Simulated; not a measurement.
# Cl3Bi2O4YbH2Er2, a composed functional: a self-consistent calculation at fixed positions

Program: an electronic-structure code (development build), plane waves with its own PAW datasets. The cell is a stack of two films. It was generated, and needn't be a real material.

## Input

Lengths are in Å, energies in eV and positions fractional. Keys for the starting density, mixing and convergence are left out.

```yaml
crystal:
  lattice:
    - [3.722993, -0.030911, -0.008559]
    - [0.841836, 8.940711, -0.056748]
    - [-0.017145, -0.045847, 7.474205]
  atoms:
    - { symbol: Cl, position: [0.989626, 0.849654, 0.376259] }
    - { symbol: Bi, position: [0.505275, 0.070094, 0.131862] }
    - { symbol: Bi, position: [0.506135, 0.624068, 0.127451] }
    - { symbol: O, position: [0.976715, 0.199639, 0.127972] }
    - { symbol: O, position: [0.494151, 0.203193, 0.394674] }
    - { symbol: O, position: [0.007993, 0.502738, 0.120852] }
    - { symbol: O, position: [0.49154, 0.502671, 0.386256] }
    - { symbol: Yb, position: [0.958726, 0.357824, 0.377695] }
    - { symbol: H, position: [0.648002, 0.019965, 0.725687] }
    - { symbol: H, position: [0.236726, 0.844156, 0.555512] }
    - { symbol: Cl, position: [0.381128, 0.573614, 0.802502] }
    - { symbol: Cl, position: [0.046699, 0.233649, 0.901965] }
    - { symbol: Er, position: [0.805859, 0.766435, 0.686361] }
    - { symbol: Er, position: [0.123702, 0.075402, 0.574302] }
kpoints:
  mp_grid: { grid: [5, 2, 3], shift: [0.0, 0.5, 0.5] }
magnetization:
  spin_polarized: false
scf:
  occupations: { method: gaussian, width: 0.0292 }
  lower_state_search: standard
hamiltonian:
  pseudopotentials: { kind: paw }
  xc: { exchange: r2scan, correlation: pbe }
basis:
  ecutwfc: 500
```

## Result

- Free energy: -68372.7217 eV per cell, -4883.7658 eV per atom (its zero depends on the PAW datasets)
- Energy extrapolated to zero smearing: -68372.7056 eV per cell
- Valence electrons: 145
- k-points at the start of the run: 15
- Spin: not polarised

Electrons near each atom are the smooth valence density's integral over a sphere (radii in Å: Cl 1.28, Bi 1.40, O 0.95, Yb 1.40, H 0.66, Er 1.40). The spheres may overlap, only waves up to 11 Å⁻¹ are summed, and the values aren't ionic charges.

| Atom | Electrons |
|---|---|
| Cl 1 | 6.45 |
| Bi 2 | 12.73 |
| Bi 3 | 12.84 |
| O 4 | 5.84 |
| O 5 | 5.71 |
| O 6 | 5.73 |
| O 7 | 5.71 |
| Yb 8 | 22.26 |
| H 9 | 0.68 |
| H 10 | 0.76 |
| Cl 11 | 6.37 |
| Cl 12 | 6.56 |
| Er 13 | 20.07 |
| Er 14 | 20.11 |

Long-wave Fourier components of the smooth valence density, as its integral over the cell times exp(-iG·r), in electrons:

| h k l | d, Å | Re | Im |
|---|---|---|---|
| 0 1 0 | 8.947 | 0.87 | -11.4 |
| 0 0 1 | 7.474 | -22.9 | -15.9 |
| 0 1 -1 | 5.771 | 16.4 | -9.14 |
| 0 1 1 | 5.701 | -34.8 | 23.7 |
| 0 2 0 | 4.473 | -5.11 | -16.5 |
| 0 2 -1 | 3.859 | -2.40 | -7.67 |
| 0 2 1 | 3.818 | 9.52 | -31.7 |
| 0 0 2 | 3.737 | -2.57 | -14.9 |
| 1 0 0 | 3.709 | 20.6 | 4.97 |
| 1 1 0 | 3.535 | -12.0 | -25.3 |
| 0 1 -2 | 3.463 | -13.6 | 7.02 |
| 0 1 2 | 3.433 | 30.2 | -44.2 |
| 1 -1 0 | 3.328 | 18.0 | 9.44 |
| 1 0 -1 | 3.327 | -20.6 | -5.77 |

This state isn't known to be the ground state.
